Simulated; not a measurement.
# HgSnCu2S4, r2SCAN: a self-consistent calculation at fixed positions

Program: an electronic-structure code (development build), plane waves with its own PAW datasets. The cell is disordered. It was generated, and needn't be a real material.

## Input

Lengths are in Å, energies in eV and positions fractional. Keys for the starting density, mixing and convergence are left out.

```yaml
crystal:
  lattice:
    - [5.103012, 0.090248, -1.262425]
    - [0.075604, 6.918314, -0.898133]
    - [0.099586, 0.737696, 5.214994]
  atoms:
    - { symbol: Hg, position: [0.271185, 0.717403, 0.409356] }
    - { symbol: Sn, position: [0.888966, 0.299456, 0.556238] }
    - { symbol: Cu, position: [0.205071, 0.989335, 0.948271] }
    - { symbol: Cu, position: [0.733522, 0.528128, 0.049176] }
    - { symbol: S, position: [0.425587, 0.278615, 0.709828] }
    - { symbol: S, position: [0.191099, 0.582041, 0.88845] }
    - { symbol: S, position: [0.676453, 0.890024, 0.77167] }
    - { symbol: S, position: [0.731799, 0.895423, 0.2842] }
kpoints:
  mp_grid: { grid: [4, 3, 4], shift: [0.5, 0.5, 0.5] }
magnetization:
  spin_polarized: false
scf:
  occupations: { method: fermi_dirac }
  lower_state_search: "off"
hamiltonian:
  pseudopotentials: { kind: paw }
  xc: r2scan
basis:
  ecutwfc: 500
```

## Result

- Free energy: -36748.2239 eV per cell, -4593.5280 eV per atom (its zero depends on the PAW datasets)
- Energy extrapolated to zero smearing: -36748.1448 eV per cell
- Valence electrons: 96
- k-points at the start of the run: 24
- Spin: not polarised

Electrons near each atom are the smooth valence density's integral over a sphere (radii in Å: Hg 1.40, Sn 1.40, Cu 1.40, S 1.32). The spheres may overlap, only waves up to 11 Å⁻¹ are summed, and the values aren't ionic charges.

| Atom | Electrons |
|---|---|
| Hg 1 | 18.43 |
| Sn 2 | 11.97 |
| Cu 3 | 17.96 |
| Cu 4 | 18.01 |
| S 5 | 5.12 |
| S 6 | 5.08 |
| S 7 | 5.02 |
| S 8 | 5.03 |

Long-wave Fourier components of the smooth valence density, as its integral over the cell times exp(-iG·r), in electrons:

| h k l | d, Å | Re | Im |
|---|---|---|---|
| 0 1 0 | 6.963 | -4.56 | 14.3 |
| 0 0 1 | 5.141 | 9.91 | 2.38 |
| 1 0 0 | 5.122 | 4.38 | -6.56 |
| 1 1 0 | 4.255 | 16.9 | -27.9 |
| 0 1 1 | 4.186 | 17.3 | 10.2 |
| 1 0 -1 | 4.103 | -4.90 | 2.67 |
| 0 1 -1 | 4.087 | -11.2 | -5.55 |
| 1 -1 0 | 4.008 | -12.6 | -14.8 |
| 1 1 -1 | 3.583 | -9.74 | -14.4 |
| 1 -1 -1 | 3.489 | 20.8 | -38.4 |
| 0 2 0 | 3.481 | 9.60 | 1.02 |
| 1 0 1 | 3.288 | 2.59 | 6.74 |
| 1 1 1 | 3.039 | -9.45 | -24.3 |
| 1 2 0 | 2.967 | -5.66 | 10.1 |

This state isn't known to be the ground state.
